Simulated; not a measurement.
# MnPd2Sn, PBE with spin-orbit coupling: a self-consistent calculation at fixed positions

Program: an electronic-structure code (development build), plane waves with its own PAW datasets. The cell is a known structure type with other elements put in, then strained and with its atoms displaced. It was generated, and needn't be a real material.

## Input

Lengths are in Å, energies in eV and positions fractional. Keys for the starting density, mixing and convergence are left out.

```yaml
crystal:
  lattice:
    - [0.020153, 3.203533, 3.154704]
    - [3.186085, -0.012956, 3.187812]
    - [3.15488, 3.205436, 0.01825]
  atoms:
    - { symbol: Mn, position: [0.049539, 0.981585, 0.982051] }
    - { symbol: Pd, position: [0.286394, 0.23867, 0.16717] }
    - { symbol: Pd, position: [0.660333, 0.761494, 0.814829] }
    - { symbol: Sn, position: [0.530955, 0.444538, 0.508115] }
kpoints:
  mp_grid: { grid: [5, 5, 5], shift: [0.0, 0.5, 0.0] }
magnetization:
  noncollinear: true
  spin_orbit: true
scf:
  occupations: { method: fermi_dirac, width: 0.0569 }
hamiltonian:
  pseudopotentials: { kind: paw_fr }
  xc: pbe
basis:
  ecutwfc: 420
```

## Result

- Free energy: -23873.6494 eV per cell, -5968.4124 eV per atom (its zero depends on the PAW datasets)
- Energy extrapolated to zero smearing: -23873.5966 eV per cell
- Valence electrons: 65
- k-points at the start of the run: 63
- Spin: spinor wavefunctions, with every site's spin moment under 0.01 μB

Electrons near each atom are the smooth valence density's integral over a sphere (radii in Å: Mn 1.40, Pd 1.40, Sn 1.40). The spheres may overlap, only waves up to 11 Å⁻¹ are summed, and the values aren't ionic charges.

| Atom | Electrons |
|---|---|
| Mn 1 | 14.56 |
| Pd 2 | 17.56 |
| Pd 3 | 17.61 |
| Sn 4 | 12.53 |

Long-wave Fourier components of the smooth valence density, as its integral over the cell times exp(-iG·r), in electrons:

| h k l | d, Å | Re | Im |
|---|---|---|---|
| 0 1 0 | 3.699 | 4.52 | -1.94 |
| 1 1 1 | 3.679 | -1.53 | -2.75 |
| 0 0 1 | 3.650 | 14.0 | 2.45 |
| 1 0 0 | 3.647 | -8.38 | -3.46 |
| 1 0 1 | 3.211 | -4.88 | -9.73 |
| 1 1 0 | 3.162 | -3.74 | -4.62 |
| 0 1 1 | 3.160 | -2.22 | 3.76 |
| 0 1 -1 | 2.258 | 30.0 | 1.43 |
| 1 -1 0 | 2.256 | 28.2 | -4.00 |
| 1 2 1 | 2.253 | 30.4 | 6.67 |
| 1 1 2 | 2.248 | 28.1 | 4.51 |
| 2 1 1 | 2.248 | 29.3 | 2.62 |
| 1 0 -1 | 2.217 | 24.4 | -3.03 |
| 1 -1 1 | 1.938 | 2.72 | 0.52 |

A later search on this cell and these settings reached a state 402 meV per atom lower, so the state above isn't the ground state.
